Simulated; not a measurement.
# NdN, r2SCAN: a self-consistent calculation at fixed positions

Program: an electronic-structure code (development build), plane waves with its own PAW datasets. The cell is a known structure type with other elements put in, then strained and with its atoms displaced. It was generated, and needn't be a real material.

## Input

Lengths are in Å, energies in eV and positions fractional. Keys for the starting density, mixing and convergence are left out.

```yaml
crystal:
  lattice:
    - [-0.015509, 2.412785, 2.56918]
    - [2.503348, -0.027544, 2.581216]
    - [2.424514, 2.345987, 0.051289]
  atoms:
    - { symbol: Nd, position: [0.012967, 0.983247, 0.037713] }
    - { symbol: "N", position: [0.477391, 0.512265, 0.523908] }
kpoints:
  mp_grid: { grid: [6, 6, 6], shift: [0.5, 0.0, 0.5] }
magnetization:
  spin_polarized: false
scf:
  occupations: { method: fermi_dirac }
  lower_state_search: standard
hamiltonian:
  pseudopotentials: { kind: paw }
  xc: r2scan
basis:
  ecutwfc: 500
```

## Result

- Free energy: -7730.5655 eV per cell, -3865.2827 eV per atom (its zero depends on the PAW datasets)
- Energy extrapolated to zero smearing: -7730.4373 eV per cell
- Valence electrons: 19
- k-points at the start of the run: 108
- Spin: not polarised

Electrons near each atom are the smooth valence density's integral over a sphere (radii in Å: Nd 1.40, N 1.02). The spheres may overlap, only waves up to 11 Å⁻¹ are summed, and the values aren't ionic charges.

| Atom | Electrons |
|---|---|
| Nd 1 | 11.72 |
| N 2 | 4.88 |

Long-wave Fourier components of the smooth valence density, as its integral over the cell times exp(-iG·r), in electrons:

| h k l | d, Å | Re | Im |
|---|---|---|---|
| 0 1 0 | 2.896 | 2.80 | 0.93 |
| 1 0 0 | 2.880 | 2.81 | -0.99 |
| 1 1 1 | 2.850 | 2.61 | -1.01 |
| 0 0 1 | 2.775 | 2.48 | -0.89 |
| 1 1 0 | 2.549 | 8.15 | 0.32 |
| 0 1 1 | 2.470 | 7.64 | -1.29 |
| 1 0 1 | 2.392 | 7.13 | -1.44 |
| 1 2 1 | 1.797 | 3.83 | -0.51 |
| 2 1 1 | 1.759 | 3.53 | -0.50 |
| 1 -1 0 | 1.753 | 3.49 | -0.04 |
| 1 0 -1 | 1.751 | 3.48 | 0.76 |
| 0 1 -1 | 1.730 | 3.31 | 0.75 |
| 1 1 2 | 1.685 | 2.91 | -1.07 |
| 2 2 1 | 1.535 | 0.03 | -0.19 |

This state isn't known to be the ground state.
